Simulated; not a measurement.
# Cl4, a composed functional: a self-consistent calculation at fixed positions

Program: an electronic-structure code (development build), plane waves with its own PAW datasets. The cell is a known structure type with other elements put in, at an estimated volume. It was generated, and needn't be a real material.

## Input

Lengths are in Å, energies in eV and positions fractional. Keys for the starting density, mixing and convergence are left out.

```yaml
crystal:
  lattice:
    - [3.090738, 2.114491, 0.0]
    - [3.090738, -2.114491, 0.0]
    - [0.0, 0.0, -8.08522]
  atoms:
    - { symbol: Cl, position: [0.1361, 0.8639, 0.8895] }
    - { symbol: Cl, position: [0.3639, 0.6361, 0.3895] }
    - { symbol: Cl, position: [0.8639, 0.1361, 0.1105] }
    - { symbol: Cl, position: [0.6361, 0.3639, 0.6105] }
kpoints:
  mp_grid: { grid: [5, 5, 3], shift: [0.0, 0.0, 0.0] }
magnetization:
  spin_polarized: false
scf:
  occupations: { method: fermi_dirac }
  lower_state_search: "off"
hamiltonian:
  pseudopotentials: { kind: paw }
  xc: { exchange: b88, correlation: pbe }
basis:
  ecutwfc: 420
```

## Result

- Free energy: -4332.7225 eV per cell, -1083.1806 eV per atom (its zero depends on the PAW datasets)
- Energy extrapolated to zero smearing: -4332.7225 eV per cell
- Valence electrons: 28
- k-points at the start of the run: 18
- Spin: not polarised

Electrons near each atom are the smooth valence density's integral over a sphere (radii in Å: Cl 1.28). The spheres may overlap, only waves up to 11 Å⁻¹ are summed, and the values aren't ionic charges.

| Atom | Electrons |
|---|---|
| Cl 1 | 6.08 |
| Cl 2 | 6.08 |
| Cl 3 | 6.08 |
| Cl 4 | 6.08 |

Long-wave Fourier components of the smooth valence density, as its integral over the cell times exp(-iG·r), in electrons:

| h k l | d, Å | Re | Im |
|---|---|---|---|
| 0 0 2 | 4.043 | 3.45 | 0.00 |
| 0 1 1 | 3.204 | 7.38 | 0.00 |
| 0 1 -1 | 3.204 | 7.38 | 0.00 |
| 1 0 1 | 3.204 | 7.38 | 0.00 |
| 1 0 -1 | 3.204 | 7.38 | 0.00 |
| 1 1 0 | 3.091 | 13.8 | 0.00 |
| 0 1 2 | 2.642 | -8.31 | 0.00 |
| 0 1 -2 | 2.642 | 8.31 | 0.00 |
| 1 0 2 | 2.642 | 8.31 | 0.00 |
| 1 0 -2 | 2.642 | -8.31 | 0.00 |
| 1 1 2 | 2.455 | 1.81 | 0.00 |
| 1 1 -2 | 2.455 | 1.81 | 0.00 |
| 0 1 3 | 2.133 | -2.60 | 0.00 |
| 0 1 -3 | 2.133 | -2.60 | 0.00 |

This state isn't known to be the ground state.
